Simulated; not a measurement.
# K4ReAs2, HSE06: a self-consistent calculation at fixed positions

Program: an electronic-structure code (development build), plane waves with its own PAW datasets. The cell is a known structure type with other elements put in, at an estimated volume. It was generated, and needn't be a real material.

## Input

Lengths are in Å, energies in eV and positions fractional. Keys for the starting density, mixing and convergence are left out.

```yaml
crystal:
  lattice:
    - [2.823454, 4.890365, 0.0]
    - [-2.823454, 4.890365, 0.0]
    - [0.0, -3.26024, 8.954127]
  atoms:
    - { symbol: K, position: [0.3891, 0.3891, 0.1673] }
    - { symbol: K, position: [0.6109, 0.6109, 0.8327] }
    - { symbol: Re, position: [0.0, 0.0, 0.0] }
    - { symbol: As, position: [0.0883, 0.0883, 0.2649] }
    - { symbol: As, position: [0.9117, 0.9117, 0.7351] }
    - { symbol: K, position: [0.208, 0.208, 0.624] }
    - { symbol: K, position: [0.792, 0.792, 0.376] }
kpoints:
  mp_grid: { grid: [3, 3, 1], shift: [0, 0, 0] }
magnetization:
  spin_polarized: false
scf:
  occupations: { method: gaussian, width: 0.0593 }
hamiltonian:
  pseudopotentials: { kind: paw }
  xc: hse06
basis:
  ecutwfc: 420
```

## Result

The hybrid ran on the mesh above. Its free energy and density were then corrected to a 4×4×2 mesh, by adding the change that a PBE run showed between the two meshes.

- Free energy: -26737.1437 eV per cell, -3819.5920 eV per atom (its zero depends on the PAW datasets)
- Valence electrons: 81
- k-points at the start of the run: 4
- Spin: not polarised

Electrons near each atom are the smooth valence density's integral over a sphere (radii in Å: K 1.40, Re 1.40, As 1.40). The spheres may overlap, only waves up to 11 Å⁻¹ are summed, and the values aren't ionic charges.

| Atom | Electrons |
|---|---|
| K 1 | 7.85 |
| K 2 | 7.85 |
| Re 3 | 13.40 |
| As 4 | 14.19 |
| As 5 | 14.19 |
| K 6 | 7.84 |
| K 7 | 7.84 |

Long-wave Fourier components of the smooth valence density, as its integral over the cell times exp(-iG·r), in electrons:

| h k l | d, Å | Re | Im |
|---|---|---|---|
| 0 0 1 | 8.954 | 7.97 | 0.00 |
| 0 1 0 | 4.811 | 26.6 | 0.00 |
| 1 0 0 | 4.811 | 26.6 | 0.00 |
| 1 1 -1 | 4.811 | 26.6 | 0.00 |
| 0 1 -1 | 4.595 | 13.3 | 0.00 |
| 1 0 -1 | 4.595 | 13.3 | 0.00 |
| 1 1 0 | 4.595 | 13.3 | 0.00 |
| 0 0 2 | 4.477 | -19.8 | 0.00 |
| 0 1 1 | 3.953 | -9.58 | 0.00 |
| 1 0 1 | 3.953 | -9.58 | 0.00 |
| 1 1 -2 | 3.953 | -9.57 | 0.00 |
| 0 1 -2 | 3.616 | 10.9 | 0.00 |
| 1 0 -2 | 3.616 | 10.9 | 0.00 |
| 1 1 1 | 3.616 | 10.9 | 0.00 |

This state isn't known to be the ground state.
